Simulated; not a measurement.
# Se2NdRb, PBE: a self-consistent calculation at fixed positions

Program: an electronic-structure code (development build), plane waves with its own PAW datasets. The cell is strained, with displaced atoms. It was generated, and needn't be a real material.

## Input

Lengths are in Å, energies in eV and positions fractional. Keys for the starting density, mixing and convergence are left out.

```yaml
crystal:
  lattice:
    - [2.099277, 3.640647, 0.053745]
    - [-2.19753, 3.697373, 0.02921]
    - [0.077529, -2.358595, 7.845682]
  atoms:
    - { symbol: Se, position: [0.254977, 0.207335, 0.692523] }
    - { symbol: Se, position: [0.816117, 0.762583, 0.313608] }
    - { symbol: Nd, position: [0.542546, 0.497664, 0.506783] }
    - { symbol: Rb, position: [0.018614, 0.994878, 0.021894] }
kpoints:
  mp_grid: { grid: [5, 5, 3], shift: [0.0, 0.5, 0.5] }
magnetization:
  spin_polarized: false
scf:
  occupations: { method: fermi_dirac }
  lower_state_search: "off"
hamiltonian:
  pseudopotentials: { kind: paw }
  xc: pbe
basis:
  ecutwfc: 420
```

## Result

- Free energy: -21541.5499 eV per cell, -5385.3875 eV per atom (its zero depends on the PAW datasets)
- Energy extrapolated to zero smearing: -21541.2310 eV per cell
- Valence electrons: 55
- k-points at the start of the run: 38
- Spin: not polarised

Electrons near each atom are the smooth valence density's integral over a sphere (radii in Å: Se 1.40, Nd 1.40, Rb 1.40). The spheres may overlap, only waves up to 11 Å⁻¹ are summed, and the values aren't ionic charges.

| Atom | Electrons |
|---|---|
| Se 1 | 15.14 |
| Se 2 | 15.15 |
| Nd 3 | 11.53 |
| Rb 4 | 7.47 |

Long-wave Fourier components of the smooth valence density, as its integral over the cell times exp(-iG·r), in electrons:

| h k l | d, Å | Re | Im |
|---|---|---|---|
| 0 0 1 | 7.871 | -15.7 | -0.33 |
| 0 0 2 | 3.936 | -4.57 | -1.51 |
| 0 1 0 | 3.705 | 1.35 | 0.47 |
| 1 0 0 | 3.632 | 1.98 | 0.49 |
| 1 1 -1 | 3.611 | -2.31 | 1.89 |
| 0 1 -1 | 3.573 | -10.7 | -1.40 |
| 1 1 0 | 3.525 | -9.77 | 0.51 |
| 1 0 -1 | 3.478 | -10.5 | 3.15 |
| 0 1 1 | 3.167 | 30.7 | 0.80 |
| 1 0 1 | 3.143 | 29.3 | -7.77 |
| 1 1 -2 | 3.084 | 31.4 | -2.18 |
| 0 1 -2 | 2.935 | 9.34 | 2.17 |
| 1 1 1 | 2.929 | 12.3 | -1.17 |
| 1 0 -2 | 2.865 | 9.00 | -0.36 |

This state isn't known to be the ground state.
